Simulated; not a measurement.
# SiAg2S4Ba, a composed functional: a self-consistent calculation at fixed positions

Program: an electronic-structure code (development build), plane waves with its own PAW datasets. The cell is a known structure type with other elements put in, then strained and with its atoms displaced. It was generated, and needn't be a real material.

## Input

Lengths are in Å, energies in eV and positions fractional. Keys for the starting density, mixing and convergence are left out.

```yaml
crystal:
  lattice:
    - [-3.498502, 3.546301, 4.191247]
    - [3.373721, -3.505574, 4.050286]
    - [3.480502, 3.487575, -4.15656]
  atoms:
    - { symbol: Si, position: [0.487944, 0.475079, 0.96753] }
    - { symbol: Ag, position: [0.734005, 0.261658, 0.487856] }
    - { symbol: Ag, position: [0.286904, 0.778024, 0.523241] }
    - { symbol: S, position: [0.572593, 0.575122, 0.377132] }
    - { symbol: S, position: [0.442933, 0.827024, 0.9509] }
    - { symbol: S, position: [0.178363, 0.192477, 0.655817] }
    - { symbol: S, position: [0.811598, 0.492407, 0.035094] }
    - { symbol: Ba, position: [0.991868, 0.962647, 0.984045] }
kpoints:
  mp_grid: { grid: [2, 2, 3], shift: [0, 0, 0] }
magnetization:
  spin_polarized: false
scf:
  occupations: { method: fermi_dirac }
hamiltonian:
  pseudopotentials: { kind: paw }
  xc: { preset: r2scan0, exx: 0.221 }
basis:
  ecutwfc: 500
```

## Result

The hybrid ran on the mesh above. Its free energy and density were then corrected to a 4×4×4 mesh, by adding the change that an r2SCAN run showed between the two meshes.

- Free energy: -25440.0762 eV per cell, -3180.0095 eV per atom (its zero depends on the PAW datasets)
- Valence electrons: 76
- k-points at the start of the run: 8
- Spin: not polarised

Electrons near each atom are the smooth valence density's integral over a sphere (radii in Å: Si 1.40, Ag 1.40, S 1.32, Ba 1.40). The spheres may overlap, only waves up to 11 Å⁻¹ are summed, and the values aren't ionic charges.

| Atom | Electrons |
|---|---|
| Si 1 | 4.42 |
| Ag 2 | 17.87 |
| Ag 3 | 18.03 |
| S 4 | 5.41 |
| S 5 | 5.42 |
| S 6 | 5.61 |
| S 7 | 5.58 |
| Ba 8 | 7.29 |

Long-wave Fourier components of the smooth valence density, as its integral over the cell times exp(-iG·r), in electrons:

| h k l | d, Å | Re | Im |
|---|---|---|---|
| 1 0 0 | 5.375 | -6.24 | 1.09 |
| 1 0 -1 | 5.349 | -1.13 | 0.56 |
| 0 1 -1 | 5.324 | 1.79 | -0.50 |
| 0 1 0 | 5.190 | 0.55 | 2.65 |
| 1 -1 0 | 4.920 | -19.7 | -3.85 |
| 0 0 1 | 4.896 | -20.5 | 3.23 |
| 1 1 -1 | 4.119 | -25.1 | 5.90 |
| 1 -1 1 | 3.517 | 23.4 | -0.63 |
| 1 -1 -1 | 3.426 | 26.5 | 0.01 |
| 2 0 -1 | 3.204 | 30.2 | 5.93 |
| 1 1 -2 | 3.176 | 29.7 | -11.0 |
| 1 1 0 | 3.129 | 27.9 | -13.4 |
| 0 2 -1 | 3.115 | 31.8 | 5.09 |
| 2 -1 0 | 2.952 | 12.6 | -4.54 |

This state isn't known to be the ground state.
